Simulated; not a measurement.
# Sn2ZnNa5, PBE0: a self-consistent calculation at fixed positions

Program: an electronic-structure code (development build), plane waves with its own PAW datasets. The cell is a crystal's, with a point defect. It was generated, and needn't be a real material.

## Input

Lengths are in Å, energies in eV and positions fractional. Keys for the starting density, mixing and convergence are left out.

```yaml
crystal:
  lattice:
    - [0.055984, 5.582259, 0.098711]
    - [5.013494, -2.739593, -0.024646]
    - [1.26335, -0.152973, -9.016543]
  atoms:
    - { symbol: Sn, position: [0.155861, 0.300405, 0.757197] }
    - { symbol: Sn, position: [0.855412, 0.708395, 0.252743] }
    - { symbol: Zn, position: [0.01271, 0.000453, 0.995744] }
    - { symbol: Na, position: [0.532682, 0.058643, 0.28668] }
    - { symbol: Na, position: [0.295782, 0.586511, 0.072548] }
    - { symbol: Na, position: [0.722098, 0.428823, 0.922734] }
    - { symbol: Na, position: [0.158254, 0.338603, 0.422093] }
    - { symbol: Na, position: [0.838759, 0.658098, 0.580589] }
kpoints:
  mp_grid: { grid: [3, 3, 1], shift: [0, 0, 0] }
magnetization:
  spin_polarized: false
scf:
  occupations: { method: gaussian, width: 0.117 }
hamiltonian:
  pseudopotentials: { kind: paw }
  xc: pbe0
basis:
  ecutwfc: 420
```

## Result

The hybrid ran on the mesh above. Its free energy and density were then corrected to a 4×4×2 mesh, by adding the change that a PBE run showed between the two meshes.

- Free energy: -22808.0823 eV per cell, -2851.0103 eV per atom (its zero depends on the PAW datasets)
- Valence electrons: 85
- k-points at the start of the run: 5
- Spin: not polarised

Electrons near each atom are the smooth valence density's integral over a sphere (radii in Å: Sn 1.40, Zn 1.40, Na 1.40). The spheres may overlap, only waves up to 11 Å⁻¹ are summed, and the values aren't ionic charges.

| Atom | Electrons |
|---|---|
| Sn 1 | 12.22 |
| Sn 2 | 12.27 |
| Zn 3 | 11.20 |
| Na 4 | 8.23 |
| Na 5 | 8.25 |
| Na 6 | 8.26 |
| Na 7 | 8.24 |
| Na 8 | 8.23 |

Long-wave Fourier components of the smooth valence density, as its integral over the cell times exp(-iG·r), in electrons:

| h k l | d, Å | Re | Im |
|---|---|---|---|
| 0 0 1 | 9.018 | 10.1 | -7.67 |
| 0 1 0 | 4.995 | -10.9 | -2.00 |
| 1 0 0 | 4.923 | 20.7 | 0.60 |
| 1 -1 0 | 4.820 | 18.7 | -2.14 |
| 0 1 1 | 4.642 | 19.1 | -6.93 |
| 0 0 2 | 4.509 | -1.32 | 5.38 |
| 1 -1 -1 | 4.431 | 7.77 | -7.38 |
| 1 0 1 | 4.386 | 7.62 | 5.43 |
| 1 0 -1 | 4.260 | -4.35 | -8.60 |
| 0 1 -1 | 4.140 | -10.9 | 8.06 |
| 1 -1 1 | 4.091 | -1.94 | 7.43 |
| 0 1 2 | 3.596 | 14.1 | 5.11 |
| 1 -1 -2 | 3.463 | 4.85 | 3.04 |
| 1 0 2 | 3.384 | 5.53 | -3.31 |

This state isn't known to be the ground state.
